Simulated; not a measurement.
# Er3Ge2NiAl3, PBE: a self-consistent calculation at fixed positions

Program: an electronic-structure code (development build), plane waves with its own PAW datasets. The cell matches entry 2207685 of the Crystallography Open Database, at 0.993 times its volume per atom.

## Input

Lengths are in Å, energies in eV and positions fractional. Keys for the starting density, mixing and convergence are left out.

```yaml
crystal:
  lattice:
    - [6.819652, 0.0, 0.0]
    - [-3.409826, 5.905992, 0.0]
    - [0.0, 0.0, 4.13808]
  atoms:
    - { symbol: Er, position: [0.0, 0.40859, 0.5] }
    - { symbol: Er, position: [0.40859, 0.0, 0.5] }
    - { symbol: Er, position: [0.59141, 0.59141, 0.5] }
    - { symbol: Ge, position: [0.6667, 0.3333, 0.0] }
    - { symbol: Ge, position: [0.3333, 0.6667, 0.0] }
    - { symbol: Ni, position: [0.0, 0.0, 0.5] }
    - { symbol: Al, position: [0.7666, 0.0, 0.0] }
    - { symbol: Al, position: [0.2334, 0.2334, 0.0] }
    - { symbol: Al, position: [1.0, 0.7666, 0.0] }
kpoints:
  mp_grid: { grid: [3, 3, 4], shift: [0.0, 0.0, 0.0] }
magnetization:
  spin_polarized: false
scf:
  occupations: { method: fermi_dirac }
  lower_state_search: "off"
hamiltonian:
  pseudopotentials: { kind: paw }
  xc: pbe
basis:
  ecutwfc: 420
```

## Result

- Free energy: -52306.4525 eV per cell, -5811.8281 eV per atom (its zero depends on the PAW datasets)
- Energy extrapolated to zero smearing: -52305.6268 eV per cell
- Valence electrons: 121
- k-points at the start of the run: 12
- Spin: not polarised

Electrons near each atom are the smooth valence density's integral over a sphere (radii in Å: Er 1.40, Ge 1.40, Ni 1.38, Al 1.40). The spheres may overlap, only waves up to 11 Å⁻¹ are summed, and the values aren't ionic charges.

| Atom | Electrons |
|---|---|
| Er 1 | 20.09 |
| Er 2 | 20.09 |
| Er 3 | 20.10 |
| Ge 4 | 13.17 |
| Ge 5 | 13.17 |
| Ni 6 | 17.76 |
| Al 7 | 2.23 |
| Al 8 | 2.23 |
| Al 9 | 2.23 |

Long-wave Fourier components of the smooth valence density, as its integral over the cell times exp(-iG·r), in electrons:

| h k l | d, Å | Re | Im |
|---|---|---|---|
| 0 1 0 | 5.906 | -6.59 | 0.00 |
| 1 0 0 | 5.906 | -6.59 | 0.00 |
| 1 -1 0 | 5.906 | -6.60 | 0.00 |
| 0 0 1 | 4.138 | -40.8 | 0.00 |
| 1 1 0 | 3.410 | 14.8 | -29.9 |
| 1 -2 0 | 3.410 | 14.8 | -29.9 |
| 2 -1 0 | 3.410 | 14.8 | 29.9 |
| 0 1 1 | 3.389 | -13.2 | 0.00 |
| 0 1 -1 | 3.389 | -13.2 | 0.00 |
| 1 0 1 | 3.389 | -13.2 | 0.00 |
| 1 0 -1 | 3.389 | -13.2 | 0.00 |
| 1 -1 1 | 3.389 | -13.2 | 0.00 |
| 1 -1 -1 | 3.389 | -13.2 | 0.00 |
| 0 2 0 | 2.953 | 29.5 | 0.00 |

This state isn't known to be the ground state.
